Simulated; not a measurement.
# Co4O12Ba2Pr2, a composed functional: a self-consistent calculation at fixed positions

Program: an electronic-structure code (development build), plane waves with its own PAW datasets. The cell is disordered. It was generated, and needn't be a real material.

## Input

Lengths are in Å, energies in eV and positions fractional. Keys for the starting density, mixing and convergence are left out.

```yaml
crystal:
  lattice:
    - [6.479203, 0.200278, 0.96033]
    - [1.263349, 6.977402, -0.123036]
    - [0.275805, -0.344992, 5.429605]
  atoms:
    - { symbol: Co, position: [0.706587, 0.705821, 0.153444] }
    - { symbol: Co, position: [0.260335, 0.270329, 0.521127] }
    - { symbol: Co, position: [0.359735, 0.559897, 0.445264] }
    - { symbol: Co, position: [0.069064, 0.715034, 0.075468] }
    - { symbol: O, position: [0.523838, 0.524773, 0.098532] }
    - { symbol: O, position: [0.426939, 0.580183, 0.858455] }
    - { symbol: O, position: [0.74197, 0.382866, 0.951681] }
    - { symbol: O, position: [0.476619, 0.309582, 0.076295] }
    - { symbol: O, position: [0.370562, 0.051304, 0.164683] }
    - { symbol: O, position: [0.097629, 0.676188, 0.703427] }
    - { symbol: O, position: [0.951567, 0.104294, 0.45608] }
    - { symbol: O, position: [0.67495, 0.27417, 0.591151] }
    - { symbol: Ba, position: [0.32359, 0.917602, 0.743376] }
    - { symbol: Ba, position: [0.777543, 0.024919, 0.879619] }
    - { symbol: Pr, position: [0.069172, 0.321992, 0.108541] }
    - { symbol: Pr, position: [0.77867, 0.586678, 0.613619] }
    - { symbol: O, position: [0.694463, 0.352358, 0.316786] }
    - { symbol: O, position: [0.967389, 0.27485, 0.703493] }
    - { symbol: O, position: [0.242924, 0.48638, 0.778997] }
    - { symbol: O, position: [0.679369, 0.9195, 0.461983] }
kpoints:
  mp_grid: { grid: [3, 3, 4], shift: [0.0, 0.5, 0.0] }
magnetization:
  spin_polarized: false
scf:
  occupations: { method: fermi_dirac, width: 0.0133 }
  lower_state_search: "off"
hamiltonian:
  pseudopotentials: { kind: paw }
  xc: { exchange: { slater: 0.73, b88: 0.27 }, correlation: pbe }
basis:
  ecutwfc: 420
```

## Result

- Free energy: -51940.8481 eV per cell, -2597.0424 eV per atom (its zero depends on the PAW datasets)
- Energy extrapolated to zero smearing: -51940.8370 eV per cell
- Valence electrons: 186
- k-points at the start of the run: 19
- Spin: not polarised

Electrons near each atom are the smooth valence density's integral over a sphere (radii in Å: Co 1.39, O 0.95, Ba 1.40, Pr 1.40). The spheres may overlap, only waves up to 11 Å⁻¹ are summed, and the values aren't ionic charges.

| Atom | Electrons |
|---|---|
| Co 1 | 16.74 |
| Co 2 | 16.77 |
| Co 3 | 17.03 |
| Co 4 | 16.63 |
| O 5 | 5.67 |
| O 6 | 5.60 |
| O 7 | 5.61 |
| O 8 | 5.47 |
| O 9 | 5.42 |
| O 10 | 5.64 |
| O 11 | 5.37 |
| O 12 | 5.43 |
| Ba 13 | 7.59 |
| Ba 14 | 7.57 |
| Pr 15 | 10.56 |
| Pr 16 | 10.59 |
| O 17 | 5.49 |
| O 18 | 5.58 |
| O 19 | 5.65 |
| O 20 | 5.45 |

Long-wave Fourier components of the smooth valence density, as its integral over the cell times exp(-iG·r), in electrons:

| h k l | d, Å | Re | Im |
|---|---|---|---|
| 0 1 0 | 6.897 | -38.8 | 0.41 |
| 1 0 0 | 6.268 | -3.13 | -4.26 |
| 0 0 1 | 5.309 | -1.39 | -4.69 |
| 1 1 0 | 5.256 | -0.67 | 7.52 |
| 1 0 1 | 4.559 | 16.6 | 19.8 |
| 0 1 -1 | 4.461 | -7.49 | 17.5 |
| 1 -1 0 | 4.198 | 17.8 | 6.60 |
| 0 1 1 | 3.991 | 7.21 | 22.3 |
| 1 1 1 | 3.919 | -1.07 | 8.94 |
| 1 -1 1 | 3.698 | -19.0 | -36.3 |
| 1 0 -1 | 3.682 | 0.11 | 3.97 |
| 1 1 -1 | 3.575 | 1.67 | -7.44 |
| 0 2 0 | 3.449 | -18.5 | -13.3 |
| 1 2 0 | 3.352 | -29.8 | -4.49 |

This state isn't known to be the ground state.
